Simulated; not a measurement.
# Y2O4Cu2, HSE06: a self-consistent calculation at fixed positions

Program: an electronic-structure code (development build), plane waves with its own PAW datasets. The cell is strained, with displaced atoms. It was generated, and needn't be a real material.

## Input

Lengths are in Å, energies in eV and positions fractional. Keys for the starting density, mixing and convergence are left out.

```yaml
crystal:
  lattice:
    - [1.785187, 3.016795, 0.085135]
    - [-1.898855, 3.082422, 0.002112]
    - [0.267532, 0.162318, 11.700945]
  atoms:
    - { symbol: "Y", position: [0.997498, 0.99532, 0.000862] }
    - { symbol: "Y", position: [0.969948, 0.970184, 0.504368] }
    - { symbol: O, position: [0.250904, 0.367342, 0.104738] }
    - { symbol: O, position: [0.611486, 0.649499, 0.607228] }
    - { symbol: O, position: [0.314048, 0.382511, 0.415409] }
    - { symbol: O, position: [0.654679, 0.621352, 0.899204] }
    - { symbol: Cu, position: [0.26844, 0.374917, 0.243508] }
    - { symbol: Cu, position: [0.616833, 0.681322, 0.753317] }
kpoints:
  mp_grid: { grid: [4, 4, 1], shift: [0, 0, 0] }
magnetization:
  spin_polarized: false
scf:
  occupations: { method: fermi_dirac, width: 0.1043 }
hamiltonian:
  pseudopotentials: { kind: paw }
  xc: hse06
basis:
  ecutwfc: 420
```

## Result

The hybrid ran on the mesh above. Its free energy and density were then corrected to a 6×6×2 mesh, by adding the change that a PBE run showed between the two meshes.

- Free energy: -23227.6662 eV per cell, -2903.4583 eV per atom (its zero depends on the PAW datasets)
- Valence electrons: 84
- k-points at the start of the run: 10
- Spin: not polarised

Electrons near each atom are the smooth valence density's integral over a sphere (radii in Å: Y 1.40, O 0.95, Cu 1.40). The spheres may overlap, only waves up to 11 Å⁻¹ are summed, and the values aren't ionic charges.

| Atom | Electrons |
|---|---|
| Y 1 | 8.76 |
| Y 2 | 8.86 |
| O 3 | 5.85 |
| O 4 | 5.79 |
| O 5 | 5.72 |
| O 6 | 5.78 |
| Cu 7 | 19.34 |
| Cu 8 | 19.64 |

Long-wave Fourier components of the smooth valence density, as the integral over the cell of the density times exp(-iG·r), in electrons:

| h k l | d, Å | Re | Im |
|---|---|---|---|
| 0 0 1 | 11.688 | 0.83 | 0.85 |
| 0 0 2 | 5.844 | -10.8 | -1.93 |
| 0 0 3 | 3.896 | -4.31 | -0.03 |
| 0 1 0 | 3.203 | -18.8 | 4.61 |
| 0 1 -1 | 3.109 | 31.3 | -5.71 |
| 1 0 0 | 3.099 | -10.0 | -5.79 |
| 0 1 1 | 3.070 | -32.2 | 2.97 |
| 1 1 0 | 3.047 | -9.21 | -1.99 |
| 1 0 1 | 3.036 | -31.4 | -12.4 |
| 1 1 1 | 2.970 | 32.8 | 4.09 |
| 1 0 -1 | 2.956 | 34.9 | 11.2 |
| 1 1 -1 | 2.928 | -36.1 | -9.68 |
| 0 0 4 | 2.922 | 25.0 | 2.74 |
| 0 1 -2 | 2.839 | 23.0 | -2.12 |

This state isn't known to be the ground state.
